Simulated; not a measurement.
# O6W2, r2SCAN: a self-consistent calculation at fixed positions

Program: an electronic-structure code (development build), plane waves with its own PAW datasets. The cell matches entry 1521534 of the Crystallography Open Database, at 1.000 times its volume per atom.

## Input

Lengths are in Å, energies in eV and positions fractional. Keys for the starting density, mixing and convergence are left out.

```yaml
crystal:
  lattice:
    - [5.558, 0.0, 0.0]
    - [0.0, 5.558, 0.0]
    - [0.0, 0.0, 3.745]
  atoms:
    - { symbol: O, position: [0.25, 0.25, 0.478] }
    - { symbol: O, position: [0.75, 0.75, 0.522] }
    - { symbol: W, position: [0.25, 0.25, 0.9271], spin: 1.0 }
    - { symbol: W, position: [0.75, 0.75, 0.0729], spin: 1.0 }
    - { symbol: O, position: [0.0, 0.0, 0.0] }
    - { symbol: O, position: [0.5, 0.0, 0.0] }
    - { symbol: O, position: [0.5, 0.5, 0.0] }
    - { symbol: O, position: [0.0, 0.5, 0.0] }
kpoints:
  mp_grid: { grid: [3, 3, 5], shift: [0.5, 0.5, 0.5] }
magnetization:
  spin_polarized: true
scf:
  occupations: { method: fermi_dirac }
hamiltonian:
  pseudopotentials: { kind: paw }
  xc: r2scan
basis:
  ecutwfc: 500
```

## Result

- Free energy: -24207.6661 eV per cell, -3025.9583 eV per atom (its zero depends on the PAW datasets)
- Energy extrapolated to zero smearing: -24207.6660 eV per cell
- Valence electrons: 64
- k-points at the start of the run: 9
- Spin: collinear, with every site's spin moment under 0.01 μB

Electrons near each atom are the smooth valence density's integral over a sphere (radii in Å: O 0.95, W 1.40). The spheres may overlap, only waves up to 11 Å⁻¹ are summed, and the values aren't ionic charges.

| Atom | Electrons |
|---|---|
| O 1 | 5.95 |
| O 2 | 5.95 |
| W 3 | 13.38 |
| W 4 | 13.38 |
| O 5 | 5.73 |
| O 6 | 5.73 |
| O 7 | 5.73 |
| O 8 | 5.73 |

Long-wave Fourier components of the smooth valence density, as its integral over the cell times exp(-iG·r), in electrons:

| h k l | d, Å | Re | Im |
|---|---|---|---|
| 1 1 0 | 3.930 | -27.9 | 0.00 |
| 1 -1 0 | 3.930 | 27.9 | 0.00 |
| 0 0 1 | 3.745 | 25.6 | 0.00 |
| 0 1 1 | 3.106 | 5.29 | 0.00 |
| 0 1 -1 | 3.106 | -5.29 | 0.00 |
| 1 0 1 | 3.106 | 5.29 | 0.00 |
| 1 0 -1 | 3.106 | -5.29 | 0.00 |
| 0 2 0 | 2.779 | -4.39 | 0.00 |
| 2 0 0 | 2.779 | -4.39 | 0.00 |
| 1 1 1 | 2.711 | -2.93 | 0.00 |
| 1 1 -1 | 2.711 | -2.93 | 0.00 |
| 1 -1 1 | 2.711 | 2.93 | 0.00 |
| 1 -1 -1 | 2.711 | 2.93 | 0.00 |
| 0 2 1 | 2.232 | 12.2 | 0.00 |

This state isn't known to be the ground state.
